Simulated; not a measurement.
# Sr2Te2I2, r2SCAN: a self-consistent calculation at fixed positions

Program: an electronic-structure code (development build), plane waves with its own PAW datasets. The cell is a known structure type with other elements put in, then strained and with its atoms displaced. It was generated, and needn't be a real material.

## Input

Lengths are in Å, energies in eV and positions fractional. Keys for the starting density, mixing and convergence are left out.

```yaml
crystal:
  lattice:
    - [4.814198, 0.00318, -0.0034]
    - [0.00318, 4.803253, 0.001341]
    - [-0.006573, 0.002592, 9.294066]
  atoms:
    - { symbol: Sr, position: [0.896929, 0.481297, 0.241857] }
    - { symbol: Sr, position: [0.514622, 0.963792, 0.742905] }
    - { symbol: Te, position: [0.034525, 0.053502, 0.985592] }
    - { symbol: Te, position: [0.503688, 0.556213, 0.997564] }
    - { symbol: I, position: [0.953563, 0.454945, 0.729029] }
    - { symbol: I, position: [0.482314, 0.970944, 0.273874] }
kpoints:
  mp_grid: { grid: [4, 4, 2], shift: [0.5, 0.5, 0.5] }
magnetization:
  spin_polarized: false
scf:
  occupations: { method: cold, width: 0.2497 }
  lower_state_search: "off"
hamiltonian:
  pseudopotentials: { kind: paw }
  xc: r2scan
basis:
  ecutwfc: 500
```

## Result

- Free energy: -36161.8548 eV per cell, -6026.9758 eV per atom (its zero depends on the PAW datasets)
- Energy extrapolated to zero smearing: -36161.8449 eV per cell
- Valence electrons: 86
- k-points at the start of the run: 16
- Spin: not polarised

Electrons near each atom are the smooth valence density's integral over a sphere (radii in Å: Sr 1.40, Te 1.40, I 1.40). The spheres may overlap, only waves up to 11 Å⁻¹ are summed, and the values aren't ionic charges.

| Atom | Electrons |
|---|---|
| Sr 1 | 8.06 |
| Sr 2 | 8.03 |
| Te 3 | 14.13 |
| Te 4 | 14.18 |
| I 5 | 15.19 |
| I 6 | 15.19 |

Long-wave Fourier components of the smooth valence density, as its integral over the cell times exp(-iG·r), in electrons:

| h k l | d, Å | Re | Im |
|---|---|---|---|
| 0 0 1 | 9.294 | 25.6 | 1.63 |
| 1 0 0 | 4.814 | -2.19 | 4.88 |
| 0 1 0 | 4.803 | 0.26 | -0.37 |
| 0 0 2 | 4.647 | -14.4 | 1.80 |
| 1 0 -1 | 4.277 | 2.06 | -16.8 |
| 1 0 1 | 4.272 | -1.09 | 12.0 |
| 0 1 1 | 4.268 | 3.12 | -11.2 |
| 0 1 -1 | 4.266 | -4.81 | 11.7 |
| 1 1 0 | 3.402 | -10.5 | -23.0 |
| 1 -1 0 | 3.398 | -11.6 | 4.30 |
| 1 0 -2 | 3.346 | -1.11 | -2.72 |
| 1 0 2 | 3.341 | 2.97 | -12.2 |
| 0 1 2 | 3.341 | -1.15 | 8.50 |
| 0 1 -2 | 3.339 | 0.82 | -7.09 |

This state isn't known to be the ground state.
